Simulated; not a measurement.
# Lu7N, a composed functional: a self-consistent calculation at fixed positions

Program: an electronic-structure code (development build), plane waves with its own PAW datasets. The system is an isolated atom, molecule or cluster in a periodic box.

## Input

Lengths are in Å, energies in eV and positions fractional. Keys for the starting density, mixing and convergence are left out.

```yaml
crystal:
  lattice:
    - [15.369398, 0.0, 0.0]
    - [0.0, 15.369398, 0.0]
    - [0.0, 0.0, 15.369398]
  atoms:
    - { symbol: Lu, position: [0.5, 0.5, 0.5] }
    - { symbol: Lu, position: [0.350105161, 0.5, 0.350105161] }
    - { symbol: Lu, position: [0.649894839, 0.5, 0.649894839] }
    - { symbol: Lu, position: [0.350105161, 0.5, 0.649894839] }
    - { symbol: "N", position: [0.5, 0.5, 0.350105161] }
    - { symbol: Lu, position: [0.5, 0.649894839, 0.649894839] }
    - { symbol: Lu, position: [0.5, 0.350105161, 0.649894839] }
    - { symbol: Lu, position: [0.5, 0.649894839, 0.350105161] }
kpoints:
  mp_grid: { grid: [1, 1, 1], shift: [0.0, 0.0, 0.0] }
magnetization:
  spin_polarized: false
scf:
  occupations: { method: fermi_dirac, width: 0.0969 }
  lower_state_search: "off"
hamiltonian:
  pseudopotentials: { kind: paw }
  xc:
    exchange: { pbe: { weight: 1.0, kappa: 0.719, mu: 0.1464 } }
    correlation: { pbe: { weight: 1.0, beta: 0.0832 } }
basis:
  ecutwfc: 420
```

## Result

- Free energy: -102705.6126 eV per cell, -12838.2016 eV per atom (its zero depends on the PAW datasets)
- Energy extrapolated to zero smearing: -102705.4008 eV per cell
- Valence electrons: 180
- k-points at the start of the run: 1
- Spin: not polarised

Electrons near each atom are the smooth valence density's integral over a sphere (radii in Å: Lu 1.40, N 1.02). The spheres may overlap, only waves up to 11 Å⁻¹ are summed, and the values aren't ionic charges.

| Atom | Electrons |
|---|---|
| Lu 1 | 22.91 |
| Lu 2 | 22.74 |
| Lu 3 | 22.74 |
| Lu 4 | 22.72 |
| N 5 | 4.64 |
| Lu 6 | 22.72 |
| Lu 7 | 22.74 |
| Lu 8 | 22.74 |

Long-wave Fourier components of the smooth valence density, as its integral over the cell times exp(-iG·r), in electrons:

| h k l | d, Å | Re | Im |
|---|---|---|---|
| 0 0 1 | 15.369 | -114 | 35.5 |
| 0 1 0 | 15.369 | -146 | 19.8 |
| 1 0 0 | 15.369 | -146 | -19.8 |
| 0 1 1 | 10.868 | 110 | -38.3 |
| 0 1 -1 | 10.868 | 78.9 | 15.4 |
| 1 0 1 | 10.868 | 78.9 | -15.4 |
| 1 0 -1 | 10.868 | 110 | 38.3 |
| 1 1 0 | 10.868 | 114 | 0.00 |
| 1 -1 0 | 10.868 | 114 | 38.7 |
| 1 1 1 | 8.873 | -75.8 | 18.5 |
| 1 1 -1 | 8.873 | -75.8 | -18.5 |
| 1 -1 1 | 8.873 | -45.2 | -3.76 |
| 1 -1 -1 | 8.873 | -106 | -41.2 |
| 0 0 2 | 7.685 | -20.6 | -39.5 |

This state isn't known to be the ground state.
